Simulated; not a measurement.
# BHoRh3, HSE06: a self-consistent calculation at fixed positions

Program: an electronic-structure code (development build), plane waves with its own PAW datasets. The cell is a known structure type with other elements put in, at an estimated volume. It was generated, and needn't be a real material.

## Input

Lengths are in Å, energies in eV and positions fractional. Keys for the starting density, mixing and convergence are left out.

```yaml
crystal:
  lattice:
    - [4.22554, 0.0, 0.0]
    - [0.0, 4.22554, 0.0]
    - [0.0, 0.0, 4.22554]
  atoms:
    - { symbol: B, position: [0.5, 0.5, 0.5], spin: 0.0 }
    - { symbol: Ho, position: [0.0, 0.0, 0.0], spin: 4.0 }
    - { symbol: Rh, position: [0.0, 0.5, 0.5], spin: 1.0 }
    - { symbol: Rh, position: [0.5, 0.0, 0.5], spin: 1.0 }
    - { symbol: Rh, position: [0.5, 0.5, 0.0], spin: 1.0 }
kpoints:
  mp_grid: { grid: [4, 4, 4], shift: [0, 0, 0] }
magnetization:
  spin_polarized: true
scf:
  occupations: { method: cold, width: 0.0749 }
hamiltonian:
  pseudopotentials: { kind: paw }
  xc: hse06
basis:
  ecutwfc: 420
```

## Result

- Free energy: -30694.8326 eV per cell, -6138.9665 eV per atom (its zero depends on the PAW datasets)
- Energy extrapolated to zero smearing: -30694.8330 eV per cell
- Valence electrons: 75
- k-points at the start of the run: 10
- Spin: collinear
- Total spin moment of the cell: about 4.8 μB

Electrons near each atom are the smooth valence density's integral over a sphere (radii in Å: B 1.15, Ho 1.40, Rh 1.40). The spheres may overlap, only waves up to 11 Å⁻¹ are summed, and the values aren't ionic charges. The spin moments are the program's own, from other spheres that don't overlap.

| Atom | Electrons | Spin moment, μB |
|---|---|---|
| B 1 | 3.30 | -0.06 |
| Ho 2 | 18.78 | 3.96 |
| Rh 3 | 16.45 | 0.34 |
| Rh 4 | 16.45 | 0.32 |
| Rh 5 | 16.45 | 0.34 |

Long-wave Fourier components of the smooth valence density, as its integral over the cell times exp(-iG·r), in electrons:

| h k l | d, Å | Re | Im |
|---|---|---|---|
| 0 0 1 | 4.226 | 0.89 | 0.00 |
| 0 1 0 | 4.226 | 0.89 | 0.00 |
| 1 0 0 | 4.226 | 0.89 | 0.00 |
| 0 1 1 | 2.988 | 3.91 | 0.00 |
| 0 1 -1 | 2.988 | 3.91 | 0.00 |
| 1 0 1 | 2.988 | 3.92 | 0.00 |
| 1 0 -1 | 2.988 | 3.92 | 0.00 |
| 1 1 0 | 2.988 | 3.91 | 0.00 |
| 1 -1 0 | 2.988 | 3.91 | 0.00 |
| 1 1 1 | 2.440 | 36.6 | 0.00 |
| 1 1 -1 | 2.440 | 36.6 | 0.00 |
| 1 -1 1 | 2.440 | 36.6 | 0.00 |
| 1 -1 -1 | 2.440 | 36.6 | 0.00 |
| 0 0 2 | 2.113 | 32.1 | 0.00 |

A later search on this cell and these settings reached a state 2.8 meV per atom lower, so the state above isn't the ground state. A hybrid can settle in a wrong state on a partly filled d or f shell, so these values are doubtful.
